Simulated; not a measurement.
# Sm2S4Rb2, LDA +U: a self-consistent calculation at fixed positions

Program: an electronic-structure code (development build), plane waves with its own PAW datasets. The cell matches entry 4030794 of the Crystallography Open Database, at 1.026 times its volume per atom.

## Input

Lengths are in Å, energies in eV and positions fractional. Keys for the starting density, mixing and convergence are left out.

```yaml
crystal:
  lattice:
    - [0.0, 2.41259268, 15.38491298]
    - [4.17873689, 0.0, 0.0]
    - [0.0, -2.41259268, 7.69245649]
  atoms:
    - { symbol: Sm, position: [0.0, 0.5, 0.5], spin: 5.0 }
    - { symbol: Sm, position: [0.5, 0.0, 0.5], spin: 5.0 }
    - { symbol: S, position: [0.2321, 0.0, 0.2321] }
    - { symbol: S, position: [0.7321, 0.5, 0.2321] }
    - { symbol: S, position: [0.2679, 0.5, 0.7679] }
    - { symbol: S, position: [0.7679, 0.0, 0.7679] }
    - { symbol: Rb, position: [0.0, 0.0, 0.0] }
    - { symbol: Rb, position: [0.5, 0.5, 0.0] }
kpoints:
  mp_grid: { grid: [3, 4, 5], shift: [0.5, 0.5, 0.0] }
magnetization:
  spin_polarized: true
scf:
  occupations: { method: gaussian, width: 0.0294 }
hamiltonian:
  pseudopotentials: { kind: paw }
  xc: lda
  hubbard:
    projectors: all-electron-ortho-atomic
    sites:
      - { species: Sm, l: f, u_eff: 2.79 }
      - { species: S, l: p, u_eff: 0.0 }
    v: [{ species: [Sm, S], l: [f, p], v: 1.04, r_cut: 3.415 }]
basis:
  ecutwfc: 420
```

## Result

- Free energy: -25929.2753 eV per cell, -3241.1594 eV per atom (its zero depends on the PAW datasets)
- Energy extrapolated to zero smearing: -25929.2753 eV per cell
- Valence electrons: 74
- k-points at the start of the run: 30 (the crystal's symmetry wasn't imposed)
- Spin: collinear
- Total spin moment of the cell: about 10.0 μB

Electrons near each atom are the smooth valence density's integral over a sphere (radii in Å: Sm 1.40, S 1.32, Rb 1.40). The spheres may overlap, only waves up to 11 Å⁻¹ are summed, and the values aren't ionic charges. The spin moments are the program's own, from other spheres that don't overlap.

| Atom | Electrons | Spin moment, μB |
|---|---|---|
| Sm 1 | 13.63 | 5.22 |
| Sm 2 | 13.63 | 5.22 |
| S 3 | 5.29 | -0.14 |
| S 4 | 5.30 | -0.12 |
| S 5 | 5.30 | -0.12 |
| S 6 | 5.29 | -0.14 |
| Rb 7 | 7.46 | -0.01 |
| Rb 8 | 7.46 | -0.01 |

Long-wave Fourier components of the smooth valence density, as its integral over the cell times exp(-iG·r), in electrons:

| h k l | d, Å | Re | Im |
|---|---|---|---|
| 2 0 1 | 7.692 | -20.1 | 0.00 |
| 4 0 2 | 3.846 | 20.1 | 0.00 |
| 1 1 0 | 3.575 | -8.27 | 0.00 |
| 1 -1 0 | 3.575 | -8.27 | 0.00 |
| 0 0 1 | 3.575 | -8.27 | 0.00 |
| 1 1 1 | 3.453 | 16.4 | 0.00 |
| 1 -1 1 | 3.453 | 16.4 | 0.00 |
| 2 0 0 | 3.453 | 16.4 | 0.00 |
| 3 1 1 | 3.066 | 36.3 | 0.00 |
| 3 -1 1 | 3.066 | 36.3 | 0.00 |
| 2 0 2 | 3.066 | 36.3 | 0.00 |
| 3 1 2 | 2.848 | -3.56 | 0.00 |
| 3 -1 2 | 2.848 | -3.56 | 0.00 |
| 4 0 1 | 2.848 | -3.56 | 0.00 |

This state isn't known to be the ground state. An open f shell has many self-consistent states, and a run often ends in a higher one.
